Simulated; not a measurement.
# F6SiBa, r2SCAN: a self-consistent calculation at fixed positions

Program: an electronic-structure code (development build), plane waves with its own PAW datasets. The cell matches entry 1530106 of the Crystallography Open Database, at 1.014 times its volume per atom.

## Input

Lengths are in Å, energies in eV and positions fractional. Keys for the starting density, mixing and convergence are left out.

```yaml
crystal:
  lattice:
    - [3.611227, 2.084947, 2.349211]
    - [-3.611227, 2.084947, 2.349211]
    - [0.0, -4.169884, 2.349211]
  atoms:
    - { symbol: F, position: [0.2515, 0.9227, 0.2515] }
    - { symbol: F, position: [0.2515, 0.2515, 0.9227] }
    - { symbol: F, position: [0.9227, 0.2515, 0.2515] }
    - { symbol: F, position: [0.7485, 0.0773, 0.7485] }
    - { symbol: F, position: [0.0773, 0.7485, 0.7485] }
    - { symbol: F, position: [0.7485, 0.7485, 0.0773] }
    - { symbol: Si, position: [0.0, 0.0, 0.0] }
    - { symbol: Ba, position: [0.5, 0.5, 0.5] }
kpoints:
  mp_grid: { grid: [4, 4, 4], shift: [0.0, 0.0, 0.0] }
magnetization:
  spin_polarized: false
scf:
  occupations: { method: tetrahedron }
  lower_state_search: "off"
hamiltonian:
  pseudopotentials: { kind: paw }
  xc: r2scan
basis:
  ecutwfc: 500
```

## Result

- Free energy: -11475.3801 eV per cell, -1434.4225 eV per atom (its zero depends on the PAW datasets)
- Valence electrons: 56
- k-points at the start of the run: 13
- Spin: not polarised

Electrons near each atom are the smooth valence density's integral over a sphere (radii in Å: F 0.96, Si 1.40, Ba 1.40). The spheres may overlap, only waves up to 11 Å⁻¹ are summed, and the values aren't ionic charges.

| Atom | Electrons |
|---|---|
| F 1 | 6.83 |
| F 2 | 6.83 |
| F 3 | 6.83 |
| F 4 | 6.83 |
| F 5 | 6.83 |
| F 6 | 6.83 |
| Si 7 | 7.83 |
| Ba 8 | 7.28 |

Long-wave Fourier components of the smooth valence density, as its integral over the cell times exp(-iG·r), in electrons:

| h k l | d, Å | Re | Im |
|---|---|---|---|
| 0 0 1 | 4.678 | 7.10 | 0.00 |
| 0 1 0 | 4.678 | 7.10 | 0.00 |
| 1 0 0 | 4.678 | 7.10 | 0.00 |
| 0 1 -1 | 3.611 | 6.42 | 0.00 |
| 1 0 -1 | 3.611 | 6.42 | 0.00 |
| 1 -1 0 | 3.611 | 6.42 | 0.00 |
| 0 1 1 | 3.070 | 3.49 | 0.00 |
| 1 0 1 | 3.070 | 3.49 | 0.00 |
| 1 1 0 | 3.070 | 3.49 | 0.00 |
| 1 -1 1 | 2.859 | 7.10 | 0.00 |
| 1 -1 -1 | 2.859 | 7.10 | 0.00 |
| 1 1 -1 | 2.859 | 7.10 | 0.00 |
| 1 1 1 | 2.349 | -26.8 | 0.00 |
| 0 0 2 | 2.339 | -11.2 | 0.00 |

This state isn't known to be the ground state.
